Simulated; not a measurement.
# Sn4Ag4Li8, r2SCAN: a self-consistent calculation at fixed positions

Program: an electronic-structure code (development build), plane waves with its own PAW datasets. The cell is a known structure type with other elements put in, at an estimated volume. It was generated, and needn't be a real material.

## Input

Lengths are in Å, energies in eV and positions fractional. Keys for the starting density, mixing and convergence are left out.

```yaml
crystal:
  lattice:
    - [4.647109, 0.0, 0.0]
    - [-2.323555, 4.02452, 0.0]
    - [-2.323555, 1.341507, 14.89519]
  atoms:
    - { symbol: Sn, position: [0.28318, 0.71682, 0.84944] }
    - { symbol: Sn, position: [0.71682, 0.28318, 0.15056] }
    - { symbol: Sn, position: [0.52957, 0.47043, 0.58871] }
    - { symbol: Sn, position: [0.47043, 0.52957, 0.41129] }
    - { symbol: Ag, position: [0.96525, 0.03475, 0.89585] }
    - { symbol: Ag, position: [0.03475, 0.96525, 0.10415] }
    - { symbol: Ag, position: [0.21964, 0.78036, 0.65882] }
    - { symbol: Ag, position: [0.78036, 0.21964, 0.34118] }
    - { symbol: Li, position: [0.59294, 0.40706, 0.77882] }
    - { symbol: Li, position: [0.40706, 0.59294, 0.22118] }
    - { symbol: Li, position: [0.9038, 0.0962, 0.7115] }
    - { symbol: Li, position: [0.0962, 0.9038, 0.2885] }
    - { symbol: Li, position: [0.1586, 0.8414, 0.4757] }
    - { symbol: Li, position: [0.8414, 0.1586, 0.5243] }
    - { symbol: Li, position: [0.3451, 0.6549, 0.0352] }
    - { symbol: Li, position: [0.6549, 0.3451, 0.9648] }
kpoints:
  mp_grid: { grid: [5, 5, 2], shift: [0.5, 0.5, 0.0] }
magnetization:
  spin_polarized: false
scf:
  occupations: { method: fermi_dirac, width: 0.1377 }
  lower_state_search: "off"
hamiltonian:
  pseudopotentials: { kind: paw }
  xc: r2scan
basis:
  ecutwfc: 500
```

## Result

- Free energy: -56217.1658 eV per cell, -3513.5729 eV per atom (its zero depends on the PAW datasets)
- Energy extrapolated to zero smearing: -56217.0793 eV per cell
- Valence electrons: 156
- k-points at the start of the run: 18
- Spin: not polarised

Electrons near each atom are the smooth valence density's integral over a sphere (radii in Å: Sn 1.40, Ag 1.40, Li 1.40). The spheres may overlap, only waves up to 11 Å⁻¹ are summed, and the values aren't ionic charges.

| Atom | Electrons |
|---|---|
| Sn 1 | 12.36 |
| Sn 2 | 12.36 |
| Sn 3 | 12.41 |
| Sn 4 | 12.41 |
| Ag 5 | 18.14 |
| Ag 6 | 18.14 |
| Ag 7 | 18.13 |
| Ag 8 | 18.13 |
| Li 9 | 2.68 |
| Li 10 | 2.68 |
| Li 11 | 2.65 |
| Li 12 | 2.65 |
| Li 13 | 2.74 |
| Li 14 | 2.74 |
| Li 15 | 2.66 |
| Li 16 | 2.66 |

Long-wave Fourier components of the smooth valence density, as the integral over the cell of the density times exp(-iG·r), in electrons:

| h k l | d, Å | Re | Im |
|---|---|---|---|
| 0 0 1 | 14.895 | 1.79 | 0.00 |
| 0 0 2 | 7.448 | -2.07 | 0.00 |
| 0 0 3 | 4.965 | 0.69 | 0.00 |
| 0 1 0 | 4.008 | 10.7 | 0.00 |
| 1 0 0 | 4.008 | 10.7 | 0.00 |
| 1 -1 -1 | 4.008 | 10.8 | 0.00 |
| 1 0 -1 | 3.961 | -0.49 | 0.00 |
| 0 1 1 | 3.961 | -0.49 | 0.00 |
| 1 -1 0 | 3.961 | -0.51 | 0.00 |
| 0 1 -1 | 3.786 | 55.4 | 0.00 |
| 1 0 1 | 3.786 | 55.4 | 0.00 |
| 1 -1 -2 | 3.786 | 55.4 | 0.00 |
| 0 0 4 | 3.724 | -60.0 | 0.00 |
| 1 0 -2 | 3.670 | 9.12 | 0.00 |

This state isn't known to be the ground state.
